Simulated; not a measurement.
# SnCo4, PBE: a self-consistent calculation at fixed positions

Program: an electronic-structure code (development build), plane waves with its own PAW datasets. The cell is a crystal's, with a point defect. It was generated, and needn't be a real material.

## Input

Lengths are in Å, energies in eV and positions fractional. Keys for the starting density, mixing and convergence are left out.

```yaml
crystal:
  lattice:
    - [4.091676, -0.018173, 0.002874]
    - [-2.061577, 3.541289, -0.015589]
    - [0.003623, -0.020601, 5.198637]
  atoms:
    - { symbol: Sn, position: [0.34071, 0.701745, 0.23806] }
    - { symbol: Co, position: [0.326347, 0.679588, 0.754845] }
    - { symbol: Co, position: [0.636505, 0.315685, 0.242213] }
    - { symbol: Co, position: [0.936942, 0.958747, 0.004909] }
    - { symbol: Co, position: [0.021439, 0.01597, 0.513698] }
kpoints:
  mp_grid: { grid: [5, 5, 4], shift: [0.5, 0.5, 0.0] }
magnetization:
  spin_polarized: false
scf:
  occupations: { method: fermi_dirac }
  lower_state_search: "off"
hamiltonian:
  pseudopotentials: { kind: paw }
  xc: pbe
basis:
  ecutwfc: 420
```

## Result

- Free energy: -26524.3995 eV per cell, -5304.8799 eV per atom (its zero depends on the PAW datasets)
- Energy extrapolated to zero smearing: -26524.1816 eV per cell
- Valence electrons: 82
- k-points at the start of the run: 51
- Spin: not polarised

Electrons near each atom are the smooth valence density's integral over a sphere (radii in Å: Sn 1.40, Co 1.39). The spheres may overlap, only waves up to 11 Å⁻¹ are summed, and the values aren't ionic charges.

| Atom | Electrons |
|---|---|
| Sn 1 | 12.92 |
| Co 2 | 16.35 |
| Co 3 | 16.99 |
| Co 4 | 16.64 |
| Co 5 | 16.46 |

Long-wave Fourier components of the smooth valence density, as its integral over the cell times exp(-iG·r), in electrons:

| h k l | d, Å | Re | Im |
|---|---|---|---|
| 0 0 1 | 5.199 | 2.12 | -10.5 |
| 1 -1 0 | 3.554 | 6.97 | 6.97 |
| 0 1 0 | 3.532 | 12.6 | 10.7 |
| 1 0 0 | 3.527 | 5.73 | -6.04 |
| 1 -1 1 | 2.941 | -15.9 | 6.02 |
| 0 1 -1 | 2.932 | 13.9 | 2.13 |
| 1 -1 -1 | 2.927 | 13.9 | -1.28 |
| 1 0 -1 | 2.922 | -15.7 | -1.29 |
| 1 0 1 | 2.915 | 12.2 | 13.5 |
| 0 1 1 | 2.911 | -15.6 | 7.45 |
| 0 0 2 | 2.599 | -7.24 | -4.21 |
| 1 -1 2 | 2.103 | 32.8 | -3.83 |
| 0 1 -2 | 2.102 | 29.9 | -1.59 |
| 1 0 -2 | 2.095 | 32.2 | 9.83 |

This state isn't known to be the ground state.
